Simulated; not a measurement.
# TiS2Li, r2SCAN +U: a self-consistent calculation at fixed positions

Program: an electronic-structure code (development build), plane waves with its own PAW datasets. The cell is strained, with displaced atoms. It was generated, and needn't be a real material.

## Input

Lengths are in Å, energies in eV and positions fractional. Keys for the starting density, mixing and convergence are left out.

```yaml
crystal:
  lattice:
    - [3.399587, 0.012225, -0.016081]
    - [-1.689206, 3.002763, 0.0538]
    - [-0.026891, 0.088359, 5.687539]
  atoms:
    - { symbol: Ti, position: [0.027102, 0.112566, 0.002986] }
    - { symbol: S, position: [0.258842, 0.568149, 0.283089] }
    - { symbol: S, position: [0.678738, 0.320353, 0.711186] }
    - { symbol: Li, position: [0.965782, 0.884843, 0.490845] }
kpoints:
  mp_grid: { grid: [6, 6, 3], shift: [0.5, 0.5, 0.5] }
magnetization:
  spin_polarized: false
scf:
  occupations: { method: gaussian, width: 0.0619 }
  lower_state_search: "off"
hamiltonian:
  pseudopotentials: { kind: paw }
  xc: r2scan
  hubbard:
    projectors: all-electron-ortho-atomic
    sites: [{ species: Ti, l: d, u_eff: 4.9 }]
basis:
  ecutwfc: 500
```

## Result

- Free energy: -4521.1148 eV per cell, -1130.2787 eV per atom (its zero depends on the PAW datasets)
- Energy extrapolated to zero smearing: -4521.1136 eV per cell
- Valence electrons: 27
- k-points at the start of the run: 54
- Spin: not polarised

Electrons near each atom are the smooth valence density's integral over a sphere (radii in Å: Ti 1.40, S 1.32, Li 1.40). The spheres may overlap, only waves up to 11 Å⁻¹ are summed, and the values aren't ionic charges.

| Atom | Electrons |
|---|---|
| Ti 1 | 11.00 |
| S 2 | 5.65 |
| S 3 | 5.57 |
| Li 4 | 3.73 |

Eigenvalues of the Hubbard occupation matrices (for one spin):

- Ti 1 3d: 0.11 0.13 0.21 0.29 0.56

Long-wave Fourier components of the smooth valence density, as the integral over the cell of the density times exp(-iG·r), in electrons:

| h k l | d, Å | Re | Im |
|---|---|---|---|
| 0 0 1 | 5.685 | 5.37 | -0.34 |
| 0 1 0 | 3.008 | 3.29 | -4.88 |
| 1 0 0 | 2.969 | 7.62 | -1.08 |
| 1 -1 0 | 2.950 | 5.15 | 3.17 |
| 0 0 2 | 2.843 | 4.11 | -0.23 |
| 0 1 1 | 2.693 | 7.14 | -4.43 |
| 1 -1 -1 | 2.644 | 0.98 | 5.00 |
| 1 0 1 | 2.639 | 0.99 | -2.53 |
| 0 1 -1 | 2.625 | 1.53 | -6.03 |
| 1 0 -1 | 2.624 | 8.67 | -0.53 |
| 1 -1 1 | 2.594 | 7.70 | 3.43 |
| 0 1 2 | 2.099 | 5.59 | -1.97 |
| 1 -1 -2 | 2.071 | 6.91 | 1.53 |
| 1 0 2 | 2.060 | 7.27 | -0.24 |

This state isn't known to be the ground state.
